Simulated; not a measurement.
# Pt4Gd2, HSE06: a self-consistent calculation at fixed positions

Program: an electronic-structure code (development build), plane waves with its own PAW datasets. The cell matches entry 1522996 of the Crystallography Open Database, at 1.045 times its volume per atom.

## Input

Lengths are in Å, energies in eV and positions fractional. Keys for the starting density, mixing and convergence are left out.

```yaml
crystal:
  lattice:
    - [0.0, 3.872971, 3.872971]
    - [3.872971, 0.0, 3.872971]
    - [3.872971, 3.872971, 0.0]
  atoms:
    - { symbol: Pt, position: [0.625, 0.625, 0.625] }
    - { symbol: Pt, position: [0.125, 0.625, 0.625] }
    - { symbol: Pt, position: [0.625, 0.625, 0.125] }
    - { symbol: Pt, position: [0.625, 0.125, 0.625] }
    - { symbol: Gd, position: [0.0, 0.0, 0.0] }
    - { symbol: Gd, position: [0.25, 0.25, 0.25] }
kpoints:
  mp_grid: { grid: [2, 2, 2], shift: [0, 0, 0] }
magnetization:
  spin_polarized: false
scf:
  occupations: { method: fermi_dirac }
hamiltonian:
  pseudopotentials: { kind: paw }
  xc: hse06
basis:
  ecutwfc: 420
```

## Result

The hybrid ran on the mesh above. Its free energy and density were then corrected to a 4×4×4 mesh, by adding the change that a PBE run showed between the two meshes.

- Free energy: -68758.2366 eV per cell, -11459.7061 eV per atom (its zero depends on the PAW datasets)
- Valence electrons: 108
- Spin: not polarised

Electrons near each atom are the smooth valence density's integral over a sphere (radii in Å: Pt 1.40, Gd 1.40). The spheres may overlap, only waves up to 11 Å⁻¹ are summed, and the values aren't ionic charges.

| Atom | Electrons |
|---|---|
| Pt 1 | 17.12 |
| Pt 2 | 17.12 |
| Pt 3 | 17.12 |
| Pt 4 | 17.12 |
| Gd 5 | 15.93 |
| Gd 6 | 15.93 |

Long-wave Fourier components of the smooth valence density, as its integral over the cell times exp(-iG·r), in electrons:

| h k l | d, Å | Re | Im |
|---|---|---|---|
| 0 0 1 | 4.472 | -6.46 | 6.46 |
| 0 1 0 | 4.472 | -6.46 | 6.46 |
| 1 0 0 | 4.472 | -6.46 | 6.46 |
| 1 1 1 | 4.472 | -6.46 | -6.46 |
| 0 1 -1 | 2.739 | 19.5 | 0.00 |
| 1 0 -1 | 2.739 | 19.5 | 0.00 |
| 1 1 2 | 2.739 | 19.5 | 0.00 |
| 1 2 1 | 2.739 | 19.5 | 0.00 |
| 1 -1 0 | 2.739 | 19.5 | 0.00 |
| 2 1 1 | 2.739 | 19.5 | 0.00 |
| 1 1 -1 | 2.336 | 19.9 | -19.9 |
| 1 2 0 | 2.336 | 19.9 | 19.9 |
| 2 1 0 | 2.336 | 19.9 | 19.9 |
| 2 2 1 | 2.336 | 19.9 | -19.9 |

This state isn't known to be the ground state.
